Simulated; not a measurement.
# Ce6Pb4Cr4, a composed functional: a self-consistent calculation at fixed positions

Program: an electronic-structure code (development build), plane waves with its own PAW datasets. The cell is a known structure type with other elements put in, then strained and with its atoms displaced. It was generated, and needn't be a real material.

## Input

Lengths are in Å, energies in eV and positions fractional. Keys for the starting density, mixing and convergence are left out.

```yaml
crystal:
  lattice:
    - [-0.080967, 4.140153, 0.06884]
    - [9.779075, -2.255265, -0.092872]
    - [-3.391616, 1.967123, -9.952775]
  atoms:
    - { symbol: Ce, position: [0.518769, 0.632782, 0.705259] }
    - { symbol: Ce, position: [0.597845, 0.343171, 0.293861] }
    - { symbol: Ce, position: [0.255713, 0.682991, 0.18567] }
    - { symbol: Ce, position: [0.748998, 0.314027, 0.794384] }
    - { symbol: Ce, position: [0.183201, 0.939797, 0.623182] }
    - { symbol: Ce, position: [0.801919, 0.052296, 0.404788] }
    - { symbol: Pb, position: [0.816566, 0.649595, 0.93225] }
    - { symbol: Pb, position: [0.145672, 0.317052, 0.052685] }
    - { symbol: Pb, position: [0.614134, 0.979622, 0.839655] }
    - { symbol: Pb, position: [0.480714, 0.034804, 0.168912] }
    - { symbol: Cr, position: [0.666484, 0.723113, 0.405182] }
    - { symbol: Cr, position: [0.307176, 0.237288, 0.599627] }
    - { symbol: Cr, position: [0.124762, 0.635989, 0.482622] }
    - { symbol: Cr, position: [0.942106, 0.375246, 0.535035] }
kpoints:
  mp_grid: { grid: [5, 2, 2], shift: [0.5, 0.0, 0.5] }
magnetization:
  spin_polarized: false
scf:
  occupations: { method: fermi_dirac }
  lower_state_search: "off"
hamiltonian:
  pseudopotentials: { kind: paw }
  xc:
    exchange: { pbe: { weight: 1.0, kappa: 0.67, mu: 0.2332 } }
    correlation: { pbe: { weight: 1.0, beta: 0.0384 } }
basis:
  ecutwfc: 420
```

## Result

- Free energy: -100935.5445 eV per cell, -7209.6818 eV per atom (its zero depends on the PAW datasets)
- Energy extrapolated to zero smearing: -100934.8183 eV per cell
- Valence electrons: 184
- k-points at the start of the run: 10
- Spin: not polarised

Electrons near each atom are the smooth valence density's integral over a sphere (radii in Å: Ce 1.40, Pb 1.40, Cr 1.40). The spheres may overlap, only waves up to 11 Å⁻¹ are summed, and the values aren't ionic charges.

| Atom | Electrons |
|---|---|
| Ce 1 | 9.37 |
| Ce 2 | 9.36 |
| Ce 3 | 9.31 |
| Ce 4 | 9.41 |
| Ce 5 | 9.47 |
| Ce 6 | 9.42 |
| Pb 7 | 12.20 |
| Pb 8 | 12.08 |
| Pb 9 | 12.13 |
| Pb 10 | 12.16 |
| Cr 11 | 13.30 |
| Cr 12 | 13.32 |
| Cr 13 | 13.34 |
| Cr 14 | 13.21 |

Long-wave Fourier components of the smooth valence density, as its integral over the cell times exp(-iG·r), in electrons:

| h k l | d, Å | Re | Im |
|---|---|---|---|
| 0 0 1 | 10.003 | -26.2 | 4.54 |
| 0 1 0 | 9.243 | -8.40 | -2.60 |
| 0 1 -1 | 8.186 | 1.52 | -0.85 |
| 0 1 1 | 5.926 | 10.4 | -2.30 |
| 0 1 -2 | 5.121 | 5.00 | 2.91 |
| 0 0 2 | 5.002 | 12.8 | -2.95 |
| 0 2 -1 | 4.808 | 16.3 | -1.20 |
| 0 2 0 | 4.622 | -17.3 | -9.81 |
| 0 2 -2 | 4.093 | -22.4 | -6.51 |
| 1 -1 1 | 4.024 | 3.75 | 6.98 |
| 1 0 0 | 3.996 | -5.88 | 6.62 |
| 1 -1 0 | 3.967 | -13.8 | 4.91 |
| 0 1 2 | 3.915 | -38.5 | -0.03 |
| 1 0 1 | 3.846 | -14.1 | 8.90 |

This state isn't known to be the ground state.
